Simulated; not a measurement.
# Pb2Pd4Gd4, r2SCAN +U: a self-consistent calculation at fixed positions

Program: an electronic-structure code (development build), plane waves with its own PAW datasets. The cell is strained, with displaced atoms. It was generated, and needn't be a real material.

## Input

Lengths are in Å, energies in eV and positions fractional. Keys for the starting density, mixing and convergence are left out.

```yaml
crystal:
  lattice:
    - [7.878206, -0.039997, -0.163691]
    - [-0.039997, 7.556775, 0.071]
    - [-0.078254, 0.033942, 3.995673]
  atoms:
    - { symbol: Pb, position: [0.99663, 0.028347, 0.963244] }
    - { symbol: Pb, position: [0.489111, 0.476988, 0.00891] }
    - { symbol: Pd, position: [0.380847, 0.902159, 0.979301] }
    - { symbol: Pd, position: [0.119078, 0.396397, 0.062313] }
    - { symbol: Pd, position: [0.604015, 0.102911, 0.002652] }
    - { symbol: Pd, position: [0.843273, 0.630779, 0.016219] }
    - { symbol: Gd, position: [0.179174, 0.694297, 0.5631] }
    - { symbol: Gd, position: [0.317538, 0.200998, 0.544942] }
    - { symbol: Gd, position: [0.842366, 0.331461, 0.482049] }
    - { symbol: Gd, position: [0.647762, 0.829034, 0.467851] }
kpoints:
  mp_grid: { grid: [3, 3, 5], shift: [0.0, 0.0, 0.5] }
magnetization:
  spin_polarized: true
scf:
  occupations: { method: gaussian, width: 0.0109 }
hamiltonian:
  pseudopotentials: { kind: paw }
  xc: r2scan
  hubbard:
    projectors: all-electron-ortho-atomic
    sites: [{ species: Gd, l: f, u_eff: 5.62 }]
basis:
  ecutwfc: 500
```

## Result

- Free energy: -89175.9144 eV per cell, -8917.5914 eV per atom (its zero depends on the PAW datasets)
- Energy extrapolated to zero smearing: -89175.9143 eV per cell
- Valence electrons: 172
- k-points at the start of the run: 23
- Spin: collinear
- Total spin moment of the cell: about 29.2 μB

Electrons near each atom are the smooth valence density's integral over a sphere (radii in Å: Pb 1.40, Pd 1.40, Gd 1.40). The spheres may overlap, only waves up to 11 Å⁻¹ are summed, and the values aren't ionic charges. The spin moments are the program's own, from other spheres that don't overlap.

| Atom | Electrons | Spin moment, μB |
|---|---|---|
| Pb 1 | 12.10 | -0.03 |
| Pb 2 | 12.14 | -0.01 |
| Pd 3 | 17.60 | -0.07 |
| Pd 4 | 17.43 | -0.06 |
| Pd 5 | 17.56 | -0.06 |
| Pd 6 | 17.33 | -0.06 |
| Gd 7 | 15.63 | 7.11 |
| Gd 8 | 15.71 | 7.11 |
| Gd 9 | 15.65 | 7.12 |
| Gd 10 | 15.69 | 7.09 |

Long-wave Fourier components of the smooth valence density, as its integral over the cell times exp(-iG·r), in electrons:

| h k l | d, Å | Re | Im |
|---|---|---|---|
| 1 0 0 | 7.873 | -4.54 | -2.12 |
| 0 1 0 | 7.556 | 1.38 | -2.43 |
| 1 -1 0 | 5.479 | -20.1 | 2.75 |
| 1 1 0 | 5.425 | -28.4 | -3.62 |
| 0 0 1 | 3.993 | 24.9 | 0.94 |
| 2 0 0 | 3.937 | -5.54 | 0.25 |
| 0 2 0 | 3.778 | -4.03 | 4.45 |
| 1 0 -1 | 3.620 | -12.8 | 4.21 |
| 0 1 1 | 3.556 | -0.28 | 7.35 |
| 2 -1 0 | 3.505 | 2.54 | 4.05 |
| 0 1 -1 | 3.505 | 5.92 | -7.81 |
| 1 0 1 | 3.505 | 5.45 | 0.71 |
| 2 1 0 | 3.477 | 11.6 | -9.81 |
| 1 -2 0 | 3.419 | -10.1 | 5.51 |

This state isn't known to be the ground state.
